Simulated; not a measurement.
# Pd2TlGa3, a composed functional: a self-consistent calculation at fixed positions

Program: an electronic-structure code (development build), plane waves with its own PAW datasets. The cell is a known structure type with other elements put in, then strained and with its atoms displaced. It was generated, and needn't be a real material.

## Input

Lengths are in Å, energies in eV and positions fractional. Keys for the starting density, mixing and convergence are left out.

```yaml
crystal:
  lattice:
    - [5.477961, -0.039401, -0.035316]
    - [-2.773103, 4.595193, -0.016999]
    - [-0.027838, -0.031544, 4.39357]
  atoms:
    - { symbol: Pd, position: [0.328038, 0.675461, 0.000293], spin: 1.0 }
    - { symbol: Pd, position: [0.630451, 0.3322, 0.98865], spin: 1.0 }
    - { symbol: Tl, position: [0.014364, 0.004436, 0.01142] }
    - { symbol: Ga, position: [0.514912, 0.992482, 0.51674] }
    - { symbol: Ga, position: [0.505054, 0.506383, 0.484748] }
    - { symbol: Ga, position: [0.990238, 0.489054, 0.502487] }
kpoints:
  mp_grid: { grid: [2, 2, 3], shift: [0, 0, 0] }
magnetization:
  spin_polarized: true
scf:
  occupations: { method: methfessel_paxton, width: 0.0564 }
hamiltonian:
  pseudopotentials: { kind: paw }
  xc: { exchange: pbe, correlation: pbe, exx: { coeff: 0.084 } }
basis:
  ecutwfc: 420
```

## Result

The hybrid ran on the mesh above. Its free energy and density were then corrected to a 4×4×4 mesh, by adding the change that a PBE run showed between the two meshes.

- Free energy: -36742.1521 eV per cell, -6123.6920 eV per atom (its zero depends on the PAW datasets)
- Valence electrons: 88
- k-points at the start of the run: 8
- Spin: collinear
- Total spin moment of the cell: about 0.0 μB

Electrons near each atom are the smooth valence density's integral over a sphere (radii in Å: Pd 1.40, Tl 1.40, Ga 1.40). The spheres may overlap, only waves up to 11 Å⁻¹ are summed, and the values aren't ionic charges. The spin moments are the program's own, from other spheres that don't overlap.

| Atom | Electrons | Spin moment, μB |
|---|---|---|
| Pd 1 | 17.35 | 0.03 |
| Pd 2 | 17.34 | 0.03 |
| Tl 3 | 11.22 | 0.00 |
| Ga 4 | 12.14 | 0.02 |
| Ga 5 | 12.07 | 0.00 |
| Ga 6 | 12.03 | 0.01 |

Long-wave Fourier components of the smooth valence density, as its integral over the cell times exp(-iG·r), in electrons:

| h k l | d, Å | Re | Im |
|---|---|---|---|
| 1 -1 0 | 4.730 | -14.1 | -0.91 |
| 1 0 0 | 4.669 | -18.4 | -1.07 |
| 0 1 0 | 4.575 | -15.2 | 0.27 |
| 0 0 1 | 4.393 | 6.55 | 0.61 |
| 1 0 -1 | 3.230 | 3.29 | -3.26 |
| 1 -1 -1 | 3.225 | 5.29 | -0.77 |
| 1 -1 1 | 3.213 | 6.67 | -6.38 |
| 0 1 -1 | 3.192 | 4.39 | -0.85 |
| 1 0 1 | 3.170 | 1.71 | -5.32 |
| 0 1 1 | 3.145 | 5.88 | 0.71 |
| 2 -1 0 | 2.739 | 17.8 | 2.80 |
| 1 -2 0 | 2.682 | 18.5 | 4.10 |
| 1 1 0 | 2.648 | 18.2 | 0.19 |
| 2 -2 0 | 2.365 | 17.4 | -6.26 |

This state isn't known to be the ground state.
